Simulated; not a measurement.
# FeGa2Ir4, PBE: a self-consistent calculation at fixed positions

Program: an electronic-structure code (development build), plane waves with its own PAW datasets. The cell is a known structure type with other elements put in, then strained and with its atoms displaced. It was generated, and needn't be a real material.

## Input

Lengths are in Å, energies in eV and positions fractional. Keys for the starting density, mixing and convergence are left out.

```yaml
crystal:
  lattice:
    - [3.325728, -2.0e-06, 0.003006]
    - [-1.662866, 2.903775, -0.00783]
    - [0.00992, -0.024105, 11.072178]
  atoms:
    - { symbol: Fe, position: [0.999079, 0.993014, 0.504757] }
    - { symbol: Ga, position: [0.323577, 0.645987, 0.206813] }
    - { symbol: Ga, position: [0.647809, 0.337367, 0.786401] }
    - { symbol: Ir, position: [0.323967, 0.648954, 0.863708] }
    - { symbol: Ir, position: [0.674982, 0.345103, 0.133936] }
    - { symbol: Ir, position: [0.356236, 0.673993, 0.387773] }
    - { symbol: Ir, position: [0.67868, 0.350857, 0.606362] }
kpoints:
  mp_grid: { grid: [6, 6, 2], shift: [0.5, 0.0, 0.0] }
magnetization:
  spin_polarized: false
scf:
  occupations: { method: fermi_dirac }
  lower_state_search: "off"
hamiltonian:
  pseudopotentials: { kind: paw }
  xc: pbe
basis:
  ecutwfc: 420
```

## Result

- Free energy: -59771.5306 eV per cell, -8538.7901 eV per atom (its zero depends on the PAW datasets)
- Energy extrapolated to zero smearing: -59771.4050 eV per cell
- Valence electrons: 110
- k-points at the start of the run: 36
- Spin: not polarised

Electrons near each atom are the smooth valence density's integral over a sphere (radii in Å: Fe 1.40, Ga 1.40, Ir 1.40). The spheres may overlap, only waves up to 11 Å⁻¹ are summed, and the values aren't ionic charges.

| Atom | Electrons |
|---|---|
| Fe 1 | 17.29 |
| Ga 2 | 14.90 |
| Ga 3 | 14.81 |
| Ir 4 | 16.53 |
| Ir 5 | 16.60 |
| Ir 6 | 16.46 |
| Ir 7 | 16.64 |

Long-wave Fourier components of the smooth valence density, as its integral over the cell times exp(-iG·r), in electrons:

| h k l | d, Å | Re | Im |
|---|---|---|---|
| 0 0 1 | 11.072 | -12.9 | 0.29 |
| 0 0 2 | 5.536 | -3.91 | -1.54 |
| 0 0 3 | 3.691 | -35.0 | 0.41 |
| 0 1 0 | 2.904 | -20.2 | 0.55 |
| 1 0 0 | 2.886 | -16.9 | 0.31 |
| 1 -1 0 | 2.886 | -13.4 | -0.29 |
| 0 1 -1 | 2.812 | -25.5 | -1.04 |
| 0 1 1 | 2.806 | -0.45 | -0.83 |
| 1 -1 1 | 2.795 | 1.56 | 1.49 |
| 1 0 -1 | 2.793 | 0.58 | -1.71 |
| 1 0 1 | 2.792 | -23.0 | -1.28 |
| 1 -1 -1 | 2.790 | -25.7 | -0.15 |
| 0 0 4 | 2.768 | -14.3 | -2.28 |
| 0 1 -2 | 2.576 | 39.2 | -0.27 |

This state isn't known to be the ground state.
